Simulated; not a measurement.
# La2O2S, a composed functional: a self-consistent calculation at fixed positions

Program: an electronic-structure code (development build), plane waves with its own PAW datasets. The cell is a known structure type with other elements put in, at an estimated volume. It was generated, and needn't be a real material.

## Input

Lengths are in Å, energies in eV and positions fractional. Keys for the starting density, mixing and convergence are left out.

```yaml
crystal:
  lattice:
    - [2.010367, 3.482054, 0.0]
    - [-2.010367, 3.482054, 0.0]
    - [0.0, 0.0, 7.037765]
  atoms:
    - { symbol: La, position: [0.3333, 0.3334, 0.29] }
    - { symbol: La, position: [0.6667, 0.6666, 0.71] }
    - { symbol: O, position: [0.3333, 0.3334, 0.62] }
    - { symbol: O, position: [0.6667, 0.6666, 0.38] }
    - { symbol: S, position: [0.0, 0.0, 0.0] }
kpoints:
  mp_grid: { grid: [3, 3, 2], shift: [0, 0, 0] }
magnetization:
  spin_polarized: false
scf:
  occupations: { method: fermi_dirac }
hamiltonian:
  pseudopotentials: { kind: paw }
  xc:
    exchange: pbe
    correlation: pbe
    exx: { coeff: 0.197, omega: 0.314 }
basis:
  ecutwfc: 420
```

## Result

The hybrid ran on the mesh above. Its free energy and density were then corrected to a 5×5×3 mesh, by adding the change that a PBE run showed between the two meshes.

- Free energy: -14555.2101 eV per cell, -2911.0420 eV per atom (its zero depends on the PAW datasets)
- Valence electrons: 40
- k-points at the start of the run: 8
- Spin: not polarised

Electrons near each atom are the smooth valence density's integral over a sphere (radii in Å: La 1.40, O 0.95, S 1.32). The spheres may overlap, only waves up to 11 Å⁻¹ are summed, and the values aren't ionic charges.

| Atom | Electrons |
|---|---|
| La 1 | 8.24 |
| La 2 | 8.24 |
| O 3 | 5.74 |
| O 4 | 5.74 |
| S 5 | 5.38 |

Long-wave Fourier components of the smooth valence density, as its integral over the cell times exp(-iG·r), in electrons:

| h k l | d, Å | Re | Im |
|---|---|---|---|
| 0 0 1 | 7.038 | -7.46 | 0.00 |
| 0 0 2 | 3.519 | -4.84 | 0.00 |
| 0 1 0 | 3.482 | -6.75 | 0.00 |
| 1 0 0 | 3.482 | -6.74 | 0.00 |
| 1 1 0 | 3.482 | -6.74 | 0.00 |
| 0 1 1 | 3.121 | 5.86 | 0.00 |
| 0 1 -1 | 3.121 | 9.10 | 0.00 |
| 1 0 1 | 3.121 | 5.86 | 0.00 |
| 1 0 -1 | 3.121 | 9.10 | 0.00 |
| 1 1 1 | 3.121 | 9.10 | 0.00 |
| 1 1 -1 | 3.121 | 5.86 | 0.00 |
| 0 1 2 | 2.475 | -0.61 | 0.00 |
| 0 1 -2 | 2.475 | 8.36 | 0.00 |
| 1 0 2 | 2.475 | -0.62 | 0.00 |

This state isn't known to be the ground state.
